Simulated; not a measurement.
# Y8Eu6, a composed functional: a self-consistent calculation at fixed positions

Program: an electronic-structure code (development build), plane waves with its own PAW datasets. The cell is a known structure type with other elements put in, at an estimated volume. It was generated, and needn't be a real material.

## Input

Lengths are in Å, energies in eV and positions fractional. Keys for the starting density, mixing and convergence are left out.

```yaml
crystal:
  lattice:
    - [-4.696505, 4.696505, 4.696505]
    - [4.696505, -4.696505, 4.696505]
    - [4.696505, 4.696505, -4.696505]
  atoms:
    - { symbol: "Y", position: [0.148, 0.148, 0.148] }
    - { symbol: "Y", position: [0.852, 0.5, 0.0] }
    - { symbol: "Y", position: [0.5, 0.0, 0.352] }
    - { symbol: "Y", position: [0.0, 0.852, 0.5] }
    - { symbol: "Y", position: [0.352, 0.5, 0.0] }
    - { symbol: "Y", position: [0.648, 0.648, 0.648] }
    - { symbol: "Y", position: [0.0, 0.352, 0.5] }
    - { symbol: "Y", position: [0.5, 0.0, 0.852] }
    - { symbol: Eu, position: [0.25, 0.625, 0.375] }
    - { symbol: Eu, position: [0.375, 0.25, 0.625] }
    - { symbol: Eu, position: [0.75, 0.875, 0.125] }
    - { symbol: Eu, position: [0.125, 0.75, 0.875] }
    - { symbol: Eu, position: [0.625, 0.375, 0.25] }
    - { symbol: Eu, position: [0.875, 0.125, 0.75] }
kpoints:
  mp_grid: { grid: [3, 3, 3], shift: [0.0, 0.0, 0.0] }
magnetization:
  spin_polarized: false
scf:
  occupations: { method: fermi_dirac }
hamiltonian:
  pseudopotentials: { kind: paw }
  xc: { exchange: r2scan, correlation: pbe }
basis:
  ecutwfc: 500
```

## Result

- Free energy: -83498.6018 eV per cell, -5964.1858 eV per atom (its zero depends on the PAW datasets)
- Energy extrapolated to zero smearing: -83498.1865 eV per cell
- Valence electrons: 190
- k-points at the start of the run: 14 (the crystal's symmetry wasn't imposed)
- Spin: not polarised

Electrons near each atom are the smooth valence density's integral over a sphere (radii in Å: Y 1.40, Eu 1.40). The spheres may overlap, only waves up to 11 Å⁻¹ are summed, and the values aren't ionic charges.

| Atom | Electrons |
|---|---|
| Y 1 | 8.91 |
| Y 2 | 8.91 |
| Y 3 | 8.91 |
| Y 4 | 8.92 |
| Y 5 | 8.91 |
| Y 6 | 8.91 |
| Y 7 | 8.92 |
| Y 8 | 8.91 |
| Eu 9 | 14.84 |
| Eu 10 | 14.84 |
| Eu 11 | 14.84 |
| Eu 12 | 14.84 |
| Eu 13 | 14.84 |
| Eu 14 | 14.84 |

Long-wave Fourier components of the smooth valence density, as its integral over the cell times exp(-iG·r), in electrons:

| h k l | d, Å | Re | Im |
|---|---|---|---|
| 0 1 1 | 3.835 | 5.88 | 19.9 |
| 0 1 -2 | 3.835 | 5.88 | 19.9 |
| 0 2 -1 | 3.835 | -5.75 | 19.9 |
| 1 0 1 | 3.835 | 5.84 | 19.9 |
| 1 0 -2 | 3.835 | -5.84 | -19.9 |
| 1 1 0 | 3.835 | 5.88 | 19.9 |
| 1 1 -2 | 3.835 | -5.88 | -19.9 |
| 1 -2 0 | 3.835 | 5.75 | 19.9 |
| 1 -2 1 | 3.835 | -5.75 | -19.9 |
| 2 0 -1 | 3.835 | 5.84 | -19.9 |
| 2 -1 0 | 3.835 | -5.88 | 19.9 |
| 2 -1 -1 | 3.835 | -5.88 | 19.9 |
| 0 0 2 | 3.321 | -4.33 | 0.00 |
| 0 2 0 | 3.321 | -4.33 | 0.06 |

This state isn't known to be the ground state.
